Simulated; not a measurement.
# LaH2, a composed functional: a self-consistent calculation at fixed positions

Program: an electronic-structure code (development build), plane waves with its own PAW datasets. The cell is a known structure type with other elements put in, at an estimated volume. It was generated, and needn't be a real material.

## Input

Lengths are in Å, energies in eV and positions fractional. Keys for the starting density, mixing and convergence are left out.

```yaml
crystal:
  lattice:
    - [0.0, 2.711764, 2.711764]
    - [2.711764, 0.0, 2.711764]
    - [2.711764, 2.711764, 0.0]
  atoms:
    - { symbol: La, position: [0.0, 0.0, 0.0] }
    - { symbol: H, position: [0.25, 0.25, 0.25] }
    - { symbol: H, position: [0.75, 0.75, 0.75] }
kpoints:
  mp_grid: { grid: [6, 6, 6], shift: [0.0, 0.0, 0.0] }
magnetization:
  spin_polarized: false
scf:
  occupations: { method: fermi_dirac }
  lower_state_search: "off"
hamiltonian:
  pseudopotentials: { kind: paw }
  xc:
    exchange: { pbe: { weight: 1.0, kappa: 0.917, mu: 0.2578 } }
    correlation: { pbe: { weight: 1.0, beta: 0.0541 } }
basis:
  ecutwfc: 420
```

## Result

- Free energy: -6331.2355 eV per cell, -2110.4118 eV per atom (its zero depends on the PAW datasets)
- Energy extrapolated to zero smearing: -6331.2254 eV per cell
- Valence electrons: 13
- k-points at the start of the run: 16
- Spin: not polarised

Electrons near each atom are the smooth valence density's integral over a sphere (radii in Å: La 1.40, H 0.66). The spheres may overlap, only waves up to 11 Å⁻¹ are summed, and the values aren't ionic charges.

| Atom | Electrons |
|---|---|
| La 1 | 8.27 |
| H 2 | 0.72 |
| H 3 | 0.72 |

Long-wave Fourier components of the smooth valence density, as its integral over the cell times exp(-iG·r), in electrons:

| h k l | d, Å | Re | Im |
|---|---|---|---|
| 0 0 1 | 3.131 | 4.28 | 0.00 |
| 0 1 0 | 3.131 | 4.28 | 0.00 |
| 1 0 0 | 3.131 | 4.28 | 0.00 |
| 1 1 1 | 3.131 | 4.28 | 0.00 |
| 0 1 1 | 2.712 | 1.91 | 0.00 |
| 1 0 1 | 2.712 | 1.91 | 0.00 |
| 1 1 0 | 2.712 | 1.91 | 0.00 |
| 0 1 -1 | 1.917 | 2.18 | 0.00 |
| 1 0 -1 | 1.917 | 2.18 | 0.00 |
| 1 1 2 | 1.917 | 2.18 | 0.00 |
| 1 2 1 | 1.917 | 2.18 | 0.00 |
| 1 -1 0 | 1.917 | 2.18 | 0.00 |
| 2 1 1 | 1.917 | 2.18 | 0.00 |
| 0 1 2 | 1.635 | 0.43 | 0.00 |

This state isn't known to be the ground state.
